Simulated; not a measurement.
# ZnSe, a composed functional: a self-consistent calculation at fixed positions

Program: an electronic-structure code (development build), plane waves with its own PAW datasets. The cell is a known structure type with other elements put in, then strained and with its atoms displaced. It was generated, and needn't be a real material.

## Input

Lengths are in Å, energies in eV and positions fractional. Keys for the starting density, mixing and convergence are left out.

```yaml
crystal:
  lattice:
    - [0.018981, 2.639637, 2.623813]
    - [2.669699, -0.061116, 2.70391]
    - [2.659043, 2.709077, -0.050459]
  atoms:
    - { symbol: Zn, position: [0.991527, 0.013681, 0.029754] }
    - { symbol: Se, position: [0.391686, 0.577854, 0.491892] }
kpoints:
  mp_grid: { grid: [4, 3, 4], shift: [0, 0, 0] }
magnetization:
  spin_polarized: false
scf:
  occupations: { method: fermi_dirac }
hamiltonian:
  pseudopotentials: { kind: paw }
  xc: { exchange: pbesol, correlation: pbesol, exx: { coeff: 0.447 } }
basis:
  ecutwfc: 420
```

## Result

The hybrid ran on the mesh above. Its free energy and density were then corrected to a 6×6×6 mesh, by adding the change that a PBEsol run showed between the two meshes.

- Free energy: -8751.3585 eV per cell, -4375.6792 eV per atom (its zero depends on the PAW datasets)
- Valence electrons: 28
- k-points at the start of the run: 26
- Spin: not polarised

Electrons near each atom are the smooth valence density's integral over a sphere (radii in Å: Zn 1.40, Se 1.40). The spheres may overlap, only waves up to 11 Å⁻¹ are summed, and the values aren't ionic charges.

| Atom | Electrons |
|---|---|
| Zn 1 | 11.15 |
| Se 2 | 15.22 |

Long-wave Fourier components of the smooth valence density, as its integral over the cell times exp(-iG·r), in electrons:

| h k l | d, Å | Re | Im |
|---|---|---|---|
| 0 1 0 | 3.155 | -1.38 | 4.62 |
| 0 0 1 | 3.138 | -2.81 | -2.20 |
| 1 1 1 | 3.062 | -2.46 | -4.56 |
| 1 0 0 | 3.033 | -0.07 | -6.53 |
| 1 0 1 | 2.703 | 15.4 | 5.65 |
| 1 1 0 | 2.687 | 17.8 | 1.64 |
| 0 1 1 | 2.655 | 16.6 | -6.33 |
| 0 1 -1 | 1.953 | 12.8 | -3.22 |
| 1 2 1 | 1.899 | 13.1 | -3.67 |
| 1 1 2 | 1.897 | 12.7 | -0.35 |
| 1 -1 0 | 1.891 | 9.00 | 7.56 |
| 1 0 -1 | 1.878 | 11.9 | 5.72 |
| 2 1 1 | 1.861 | 10.4 | 4.68 |
| 1 -1 1 | 1.648 | 3.30 | -6.12 |

This state isn't known to be the ground state.
